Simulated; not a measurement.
# Ru2Cs2Cd2Se6, a composed functional: a self-consistent calculation at fixed positions

Program: an electronic-structure code (development build), plane waves with its own PAW datasets. The cell is a known structure type with other elements put in, then strained and with its atoms displaced. It was generated, and needn't be a real material.

## Input

Lengths are in Å, energies in eV and positions fractional. Keys for the starting density, mixing and convergence are left out.

```yaml
crystal:
  lattice:
    - [4.182768, 0.071996, 0.217104]
    - [1.959269, -7.736532, -0.016129]
    - [-0.565595, -0.177011, -10.835111]
  atoms:
    - { symbol: Ru, position: [0.98986, 0.006835, 0.991388] }
    - { symbol: Ru, position: [0.93748, 0.994916, 0.474059] }
    - { symbol: Cs, position: [0.757332, 0.52149, 0.745728] }
    - { symbol: Cs, position: [0.252557, 0.508817, 0.218935] }
    - { symbol: Cd, position: [0.441522, 0.054515, 0.748855] }
    - { symbol: Cd, position: [0.599618, 0.904673, 0.263462] }
    - { symbol: Se, position: [0.418376, 0.215091, 0.950853] }
    - { symbol: Se, position: [0.656456, 0.750874, 0.46256] }
    - { symbol: Se, position: [0.620946, 0.740276, 0.040251] }
    - { symbol: Se, position: [0.342871, 0.229703, 0.53778] }
    - { symbol: Se, position: [0.064023, 0.870492, 0.73491] }
    - { symbol: Se, position: [0.019445, 0.116583, 0.253197] }
kpoints:
  mp_grid: { grid: [5, 3, 2], shift: [0.5, 0.5, 0.0] }
magnetization:
  spin_polarized: false
scf:
  occupations: { method: gaussian, width: 0.1956 }
  lower_state_search: "off"
hamiltonian:
  pseudopotentials: { kind: paw }
  xc: { exchange: { pbe: 0.28, slater: 0.72 }, correlation: pbe }
basis:
  ecutwfc: 420
```

## Result

- Free energy: -71038.1889 eV per cell, -5919.8491 eV per atom (its zero depends on the PAW datasets)
- Energy extrapolated to zero smearing: -71038.0628 eV per cell
- Valence electrons: 186
- k-points at the start of the run: 16
- Spin: not polarised

Electrons near each atom are the smooth valence density's integral over a sphere (radii in Å: Ru 1.40, Cs 1.40, Cd 1.40, Se 1.40). The spheres may overlap, only waves up to 11 Å⁻¹ are summed, and the values aren't ionic charges.

| Atom | Electrons |
|---|---|
| Ru 1 | 14.59 |
| Ru 2 | 14.72 |
| Cs 3 | 6.66 |
| Cs 4 | 6.67 |
| Cd 5 | 18.93 |
| Cd 6 | 18.88 |
| Se 7 | 14.92 |
| Se 8 | 14.96 |
| Se 9 | 14.82 |
| Se 10 | 14.80 |
| Se 11 | 15.00 |
| Se 12 | 14.90 |

Long-wave Fourier components of the smooth valence density, as its integral over the cell times exp(-iG·r), in electrons:

| h k l | d, Å | Re | Im |
|---|---|---|---|
| 0 0 1 | 10.788 | -2.36 | -0.65 |
| 0 1 0 | 7.766 | 73.4 | 6.85 |
| 0 1 1 | 6.394 | 7.01 | -0.85 |
| 0 1 -1 | 6.216 | -13.4 | -3.43 |
| 0 0 2 | 5.394 | 0.85 | 4.95 |
| 0 1 2 | 4.493 | -7.54 | 5.52 |
| 0 1 -2 | 4.370 | -12.7 | -13.7 |
| 1 0 0 | 4.054 | -14.6 | 4.87 |
| 1 1 0 | 3.991 | -28.0 | -0.93 |
| 1 0 -1 | 3.938 | -23.6 | 2.42 |
| 0 2 0 | 3.883 | 1.62 | -7.15 |
| 1 1 -1 | 3.859 | 18.8 | -3.14 |
| 0 2 1 | 3.689 | 3.47 | -4.63 |
| 1 0 1 | 3.667 | 13.8 | -6.81 |

This state isn't known to be the ground state.
